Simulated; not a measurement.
# Er2Si2, PBE: a self-consistent calculation at fixed positions

Program: an electronic-structure code (development build), plane waves with its own PAW datasets. The cell matches entry 2310466 of the Crystallography Open Database, at 1.046 times its volume per atom.

## Input

Lengths are in Å, energies in eV and positions fractional. Keys for the starting density, mixing and convergence are left out.

```yaml
crystal:
  lattice:
    - [4.253747, 0.0, 0.0]
    - [2.126873, -5.253733, 0.0]
    - [0.0, 0.0, -3.837509]
  atoms:
    - { symbol: Er, position: [0.1401, 0.7198, 0.75] }
    - { symbol: Er, position: [0.8599, 0.2802, 0.25] }
    - { symbol: Si, position: [0.4326, 0.1348, 0.75] }
    - { symbol: Si, position: [0.5674, 0.8652, 0.25] }
kpoints:
  mp_grid: { grid: [5, 4, 5], shift: [0.0, 0.0, 0.5] }
magnetization:
  spin_polarized: false
scf:
  occupations: { method: fermi_dirac }
  lower_state_search: "off"
hamiltonian:
  pseudopotentials: { kind: paw }
  xc: pbe
basis:
  ecutwfc: 420
```

## Result

- Free energy: -25446.6005 eV per cell, -6361.6501 eV per atom (its zero depends on the PAW datasets)
- Energy extrapolated to zero smearing: -25446.0492 eV per cell
- Valence electrons: 52
- k-points at the start of the run: 33
- Spin: not polarised

Electrons near each atom are the smooth valence density's integral over a sphere (radii in Å: Er 1.40, Si 1.40). The spheres may overlap, only waves up to 11 Å⁻¹ are summed, and the values aren't ionic charges.

| Atom | Electrons |
|---|---|
| Er 1 | 20.05 |
| Er 2 | 20.05 |
| Si 3 | 3.54 |
| Si 4 | 3.54 |

Long-wave Fourier components of the smooth valence density, as its integral over the cell times exp(-iG·r), in electrons:

| h k l | d, Å | Re | Im |
|---|---|---|---|
| 0 1 0 | 5.254 | -3.43 | 0.00 |
| 1 0 0 | 3.943 | 18.0 | 0.00 |
| 1 1 0 | 3.943 | 18.0 | 0.00 |
| 0 1 1 | 3.099 | -27.2 | 0.00 |
| 0 1 -1 | 3.099 | 27.2 | 0.00 |
| 1 0 1 | 2.750 | 21.8 | 0.00 |
| 1 0 -1 | 2.750 | -21.8 | 0.00 |
| 1 1 1 | 2.750 | -21.8 | 0.00 |
| 1 1 -1 | 2.750 | 21.8 | 0.00 |
| 1 2 0 | 2.704 | -24.2 | 0.00 |
| 1 -1 0 | 2.704 | -24.2 | 0.00 |
| 0 2 0 | 2.627 | -24.9 | 0.00 |
| 1 2 1 | 2.210 | -11.3 | 0.00 |
| 1 2 -1 | 2.210 | 11.3 | 0.00 |

This state isn't known to be the ground state.
